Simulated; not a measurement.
# SBeO4, PBE: a self-consistent calculation at fixed positions

Program: an electronic-structure code (development build), plane waves with its own PAW datasets. The cell matches entry 1528540 of the Crystallography Open Database, at 1.000 times its volume per atom.

## Input

Lengths are in Å, energies in eV and positions fractional. Keys for the starting density, mixing and convergence are left out.

```yaml
crystal:
  lattice:
    - [0.0, 4.490608, 0.0]
    - [4.490608, 0.0, 0.0]
    - [2.245304, 2.245304, -3.450467]
  atoms:
    - { symbol: S, position: [0.0, 0.0, 0.0] }
    - { symbol: Be, position: [0.75, 0.25, 0.5] }
    - { symbol: O, position: [0.364, 0.002, 0.74] }
    - { symbol: O, position: [0.998, 0.104, 0.26] }
    - { symbol: O, position: [0.896, 0.258, 0.74] }
    - { symbol: O, position: [0.742, 0.636, 0.26] }
kpoints:
  mp_grid: { grid: [5, 5, 5], shift: [0.0, 0.0, 0.5] }
magnetization:
  spin_polarized: false
scf:
  occupations: { method: fermi_dirac }
  lower_state_search: "off"
hamiltonian:
  pseudopotentials: { kind: paw }
  xc: pbe
basis:
  ecutwfc: 420
```

## Result

- Free energy: -3265.3002 eV per cell, -544.2167 eV per atom (its zero depends on the PAW datasets)
- Energy extrapolated to zero smearing: -3265.3002 eV per cell
- Valence electrons: 32
- k-points at the start of the run: 21
- Spin: not polarised

Electrons near each atom are the smooth valence density's integral over a sphere (radii in Å: S 1.32, Be 1.31, O 0.95). The spheres may overlap, only waves up to 11 Å⁻¹ are summed, and the values aren't ionic charges.

| Atom | Electrons |
|---|---|
| S 1 | 9.76 |
| Be 2 | 5.37 |
| O 3 | 6.00 |
| O 4 | 6.00 |
| O 5 | 6.00 |
| O 6 | 6.00 |

Long-wave Fourier components of the smooth valence density, as its integral over the cell times exp(-iG·r), in electrons:

| h k l | d, Å | Re | Im |
|---|---|---|---|
| 0 1 0 | 3.764 | 8.47 | -5.08 |
| 0 1 1 | 3.764 | 8.47 | 5.08 |
| 1 0 0 | 3.764 | 8.47 | 5.08 |
| 1 0 1 | 3.764 | 8.47 | -5.08 |
| 0 0 1 | 3.450 | 0.88 | 0.00 |
| 1 1 1 | 3.175 | 3.15 | 0.00 |
| 1 -1 0 | 3.175 | 3.15 | 0.00 |
| 1 1 0 | 2.337 | 1.42 | -10.5 |
| 1 1 2 | 2.337 | 1.42 | 10.5 |
| 1 -1 1 | 2.337 | 1.42 | -10.5 |
| 1 -1 -1 | 2.337 | 1.42 | 10.5 |
| 0 2 1 | 2.245 | -5.73 | 0.00 |
| 2 0 1 | 2.245 | -5.73 | 0.00 |
| 0 1 2 | 2.047 | -3.08 | 2.32 |

This state isn't known to be the ground state.
